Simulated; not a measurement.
# Zr2S4, PBE: a self-consistent calculation at fixed positions

Program: an electronic-structure code (development build), plane waves with its own PAW datasets. The cell is a known structure type with other elements put in, then strained and with its atoms displaced. It was generated, and needn't be a real material.

## Input

Lengths are in Å, energies in eV and positions fractional. Keys for the starting density, mixing and convergence are left out.

```yaml
crystal:
  lattice:
    - [4.256591, -0.094371, -0.003194]
    - [-0.079422, 3.534329, 0.016034]
    - [-1.559051, 0.068445, 7.841826]
  atoms:
    - { symbol: Zr, position: [0.412921, 0.240631, 0.288724] }
    - { symbol: Zr, position: [0.558239, 0.709358, 0.723081] }
    - { symbol: S, position: [0.834042, 0.198282, 0.018822] }
    - { symbol: S, position: [0.158863, 0.769651, 0.972651] }
    - { symbol: S, position: [0.02493, 0.264235, 0.601007] }
    - { symbol: S, position: [0.961893, 0.721894, 0.400272] }
kpoints:
  mp_grid: { grid: [4, 5, 3], shift: [0.5, 0.0, 0.0] }
magnetization:
  spin_polarized: false
scf:
  occupations: { method: fermi_dirac }
  lower_state_search: "off"
hamiltonian:
  pseudopotentials: { kind: paw }
  xc: pbe
basis:
  ecutwfc: 420
```

## Result

- Free energy: -11976.6112 eV per cell, -1996.1019 eV per atom (its zero depends on the PAW datasets)
- Energy extrapolated to zero smearing: -11976.5228 eV per cell
- Valence electrons: 48
- k-points at the start of the run: 30
- Spin: not polarised

Electrons near each atom are the smooth valence density's integral over a sphere (radii in Å: Zr 1.40, S 1.32). The spheres may overlap, only waves up to 11 Å⁻¹ are summed, and the values aren't ionic charges.

| Atom | Electrons |
|---|---|
| Zr 1 | 9.76 |
| Zr 2 | 9.79 |
| S 3 | 5.34 |
| S 4 | 5.35 |
| S 5 | 5.42 |
| S 6 | 5.42 |

Long-wave Fourier components of the smooth valence density, as its integral over the cell times exp(-iG·r), in electrons:

| h k l | d, Å | Re | Im |
|---|---|---|---|
| 0 0 1 | 7.840 | -2.37 | 0.48 |
| 1 0 0 | 4.171 | -2.50 | -0.90 |
| 1 0 -1 | 4.023 | 5.43 | 0.92 |
| 0 0 2 | 3.920 | -4.71 | 1.41 |
| 0 1 0 | 3.532 | -0.79 | -0.09 |
| 1 0 1 | 3.416 | -3.59 | -0.15 |
| 0 1 1 | 3.231 | -7.40 | -1.23 |
| 0 1 -1 | 3.209 | 11.5 | 2.45 |
| 1 0 -2 | 3.184 | 12.0 | 1.43 |
| 1 -1 0 | 2.753 | 2.63 | -0.10 |
| 1 -1 -1 | 2.715 | 6.22 | 0.16 |
| 1 1 0 | 2.641 | -0.92 | -0.52 |
| 0 1 2 | 2.635 | 0.63 | 0.24 |
| 0 0 3 | 2.614 | 10.5 | -0.38 |

This state isn't known to be the ground state.
